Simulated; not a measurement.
# Nb2O2Se2, PBE with spin-orbit coupling: a self-consistent calculation at fixed positions

Program: an electronic-structure code (development build), plane waves with its own PAW datasets. The cell is a known structure type with other elements put in, at an estimated volume. It was generated, and needn't be a real material.

## Input

Lengths are in Å, energies in eV and positions fractional. Keys for the starting density, mixing and convergence are left out.

```yaml
crystal:
  lattice:
    - [0.0, 0.0, 4.579274]
    - [3.288414, 0.0, 0.0]
    - [1.644207, 5.855885, -2.289637]
  atoms:
    - { symbol: Nb, position: [0.6188, 0.8812, 0.2376] }
    - { symbol: Nb, position: [0.3812, 0.1188, 0.7624] }
    - { symbol: O, position: [0.221, 0.5, 0.0] }
    - { symbol: O, position: [0.779, 0.5, 0.0] }
    - { symbol: Se, position: [0.211, 0.789, 0.422] }
    - { symbol: Se, position: [0.789, 0.211, 0.578] }
kpoints:
  mp_grid: { grid: [4, 6, 3], shift: [0.0, 0.0, 0.5] }
magnetization:
  noncollinear: true
  spin_orbit: true
scf:
  occupations: { method: fermi_dirac }
hamiltonian:
  pseudopotentials: { kind: paw_fr }
  xc: pbe
basis:
  ecutwfc: 420
```

## Result

- Free energy: -21179.0276 eV per cell, -3529.8379 eV per atom (its zero depends on the PAW datasets)
- Energy extrapolated to zero smearing: -21178.9804 eV per cell
- Valence electrons: 70
- k-points at the start of the run: 38
- Spin: spinor wavefunctions, with every site's spin moment under 0.01 μB

Electrons near each atom are the smooth valence density's integral over a sphere (radii in Å: Nb 1.40, O 0.95, Se 1.40). The spheres may overlap, only waves up to 11 Å⁻¹ are summed, and the values aren't ionic charges.

| Atom | Electrons |
|---|---|
| Nb 1 | 11.38 |
| Nb 2 | 11.38 |
| O 3 | 5.43 |
| O 4 | 5.43 |
| Se 5 | 15.41 |
| Se 6 | 15.41 |

Long-wave Fourier components of the smooth valence density, as its integral over the cell times exp(-iG·r), in electrons:

| h k l | d, Å | Re | Im |
|---|---|---|---|
| 0 0 1 | 5.856 | -12.3 | 0.00 |
| 1 0 0 | 4.265 | -5.14 | 0.00 |
| 1 0 -1 | 4.265 | -5.14 | 0.00 |
| 0 1 0 | 3.166 | 6.79 | 0.00 |
| 0 1 1 | 3.166 | 6.79 | 0.00 |
| 1 0 1 | 2.971 | -4.58 | 0.00 |
| 1 0 -2 | 2.971 | -4.58 | 0.00 |
| 0 0 2 | 2.928 | 7.81 | 0.00 |
| 1 1 0 | 2.671 | 6.81 | 0.00 |
| 1 -1 -1 | 2.671 | 6.81 | 0.00 |
| 0 1 2 | 2.515 | -27.3 | 0.00 |
| 0 1 -1 | 2.515 | -27.3 | 0.00 |
| 1 1 1 | 2.430 | -18.6 | 0.00 |
| 1 1 -1 | 2.430 | -18.6 | 0.00 |

This state isn't known to be the ground state.
